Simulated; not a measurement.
# As4Nb5Rh4, r2SCAN: a self-consistent calculation at fixed positions

Program: an electronic-structure code (development build), plane waves with its own PAW datasets. The cell is a known structure type with other elements put in, then strained and with its atoms displaced. It was generated, and needn't be a real material.

## Input

Lengths are in Å, energies in eV and positions fractional. Keys for the starting density, mixing and convergence are left out.

```yaml
crystal:
  lattice:
    - [-0.019002, 0.035033, 3.779701]
    - [5.072482, -5.006477, 1.815324]
    - [5.238246, 5.153239, -1.86774]
  atoms:
    - { symbol: As, position: [0.257167, 0.829702, 0.330689] }
    - { symbol: As, position: [0.072997, 0.691849, 0.810396] }
    - { symbol: As, position: [0.715719, 0.186875, 0.688599] }
    - { symbol: As, position: [0.936539, 0.311172, 0.140544] }
    - { symbol: Nb, position: [0.390294, 0.925357, 0.690158] }
    - { symbol: Nb, position: [0.32182, 0.315847, 0.947905] }
    - { symbol: Nb, position: [0.605524, 0.076834, 0.300203] }
    - { symbol: Nb, position: [0.711806, 0.67741, 0.060466] }
    - { symbol: Rh, position: [0.088858, 0.309087, 0.502201] }
    - { symbol: Rh, position: [0.401728, 0.48222, 0.300179] }
    - { symbol: Rh, position: [0.90133, 0.693846, 0.483985] }
    - { symbol: Rh, position: [0.616825, 0.514885, 0.710664] }
    - { symbol: Nb, position: [0.020371, 0.994128, 0.020674] }
kpoints:
  mp_grid: { grid: [5, 3, 3], shift: [0.0, 0.0, 0.0] }
magnetization:
  spin_polarized: false
scf:
  occupations: { method: tetrahedron }
  lower_state_search: "off"
hamiltonian:
  pseudopotentials: { kind: paw }
  xc: r2scan
basis:
  ecutwfc: 500
```

## Result

- Free energy: -67943.1876 eV per cell, -5226.3990 eV per atom (its zero depends on the PAW datasets)
- Valence electrons: 193
- k-points at the start of the run: 23
- Spin: not polarised

Electrons near each atom are the smooth valence density's integral over a sphere (radii in Å: As 1.40, Nb 1.40, Rh 1.40). The spheres may overlap, only waves up to 11 Å⁻¹ are summed, and the values aren't ionic charges.

| Atom | Electrons |
|---|---|
| As 1 | 14.81 |
| As 2 | 14.88 |
| As 3 | 14.68 |
| As 4 | 15.04 |
| Nb 5 | 11.38 |
| Nb 6 | 11.62 |
| Nb 7 | 11.42 |
| Nb 8 | 11.36 |
| Rh 9 | 16.49 |
| Rh 10 | 16.56 |
| Rh 11 | 16.65 |
| Rh 12 | 16.71 |
| Nb 13 | 11.64 |

Long-wave Fourier components of the smooth valence density, as its integral over the cell times exp(-iG·r), in electrons:

| h k l | d, Å | Re | Im |
|---|---|---|---|
| 0 0 1 | 7.353 | -12.7 | -0.47 |
| 0 1 0 | 7.144 | -18.1 | -0.66 |
| 0 1 1 | 5.154 | 1.36 | -6.50 |
| 0 1 -1 | 5.095 | 7.65 | -1.87 |
| 0 0 2 | 3.676 | -12.8 | -1.62 |
| 0 2 0 | 3.572 | -17.4 | 2.59 |
| 1 0 0 | 3.565 | 8.62 | 0.20 |
| 1 0 -1 | 3.560 | 14.7 | 3.37 |
| 1 1 0 | 3.536 | 7.37 | -0.52 |
| 1 1 -1 | 3.522 | 9.66 | -2.59 |
| 0 1 2 | 3.284 | -17.9 | -4.66 |
| 0 1 -2 | 3.254 | 20.8 | -1.85 |
| 0 2 1 | 3.228 | 19.8 | -3.19 |
| 0 2 -1 | 3.199 | -11.2 | 3.03 |

This state isn't known to be the ground state.
